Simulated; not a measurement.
# V, PBE: a self-consistent calculation at fixed positions

Program: an electronic-structure code (development build), plane waves with its own PAW datasets. The cell is a known structure type with other elements put in, at an estimated volume. It was generated, and needn't be a real material.

## Input

Lengths are in Å, energies in eV and positions fractional. Keys for the starting density, mixing and convergence are left out.

```yaml
crystal:
  lattice:
    - [0.0, 1.931576, 1.931576]
    - [1.931576, 0.0, 1.931576]
    - [1.931576, 1.931576, 0.0]
  atoms:
    - { symbol: V, position: [0.0, 0.0, 0.0] }
kpoints:
  mp_grid: { grid: [8, 8, 8], shift: [0.0, 0.0, 0.0] }
magnetization:
  spin_polarized: false
scf:
  occupations: { method: fermi_dirac }
  lower_state_search: "off"
hamiltonian:
  pseudopotentials: { kind: paw }
  xc: pbe
basis:
  ecutwfc: 420
```

## Result

- Free energy: -2912.1817 eV per cell, -2912.1817 eV per atom (its zero depends on the PAW datasets)
- Energy extrapolated to zero smearing: -2912.1492 eV per cell
- Valence electrons: 13
- k-points at the start of the run: 29
- Spin: not polarised

Electrons near each atom are the smooth valence density's integral over a sphere (radii in Å: V 1.40). The spheres may overlap, only waves up to 11 Å⁻¹ are summed, and the values aren't ionic charges.

| Atom | Electrons |
|---|---|
| V 1 | 12.33 |

Long-wave Fourier components of the smooth valence density, as its integral over the cell times exp(-iG·r), in electrons:

| h k l | d, Å | Re | Im |
|---|---|---|---|
| 0 1 0 | 2.230 | 6.37 | 0.00 |
| 1 0 0 | 2.230 | 6.37 | 0.00 |
| 1 1 1 | 2.230 | 6.37 | 0.00 |
| 0 0 1 | 2.230 | 6.37 | 0.00 |
| 0 1 1 | 1.932 | 5.41 | 0.00 |
| 1 0 1 | 1.932 | 5.41 | 0.00 |
| 1 1 0 | 1.932 | 5.41 | 0.00 |
| 0 1 -1 | 1.366 | 3.15 | 0.00 |
| 1 0 -1 | 1.366 | 3.15 | 0.00 |
| 1 1 2 | 1.366 | 3.15 | 0.00 |
| 1 2 1 | 1.366 | 3.15 | 0.00 |
| 1 -1 0 | 1.366 | 3.15 | 0.00 |
| 2 1 1 | 1.366 | 3.15 | 0.00 |
| 0 2 1 | 1.165 | 2.03 | 0.00 |

This state isn't known to be the ground state.
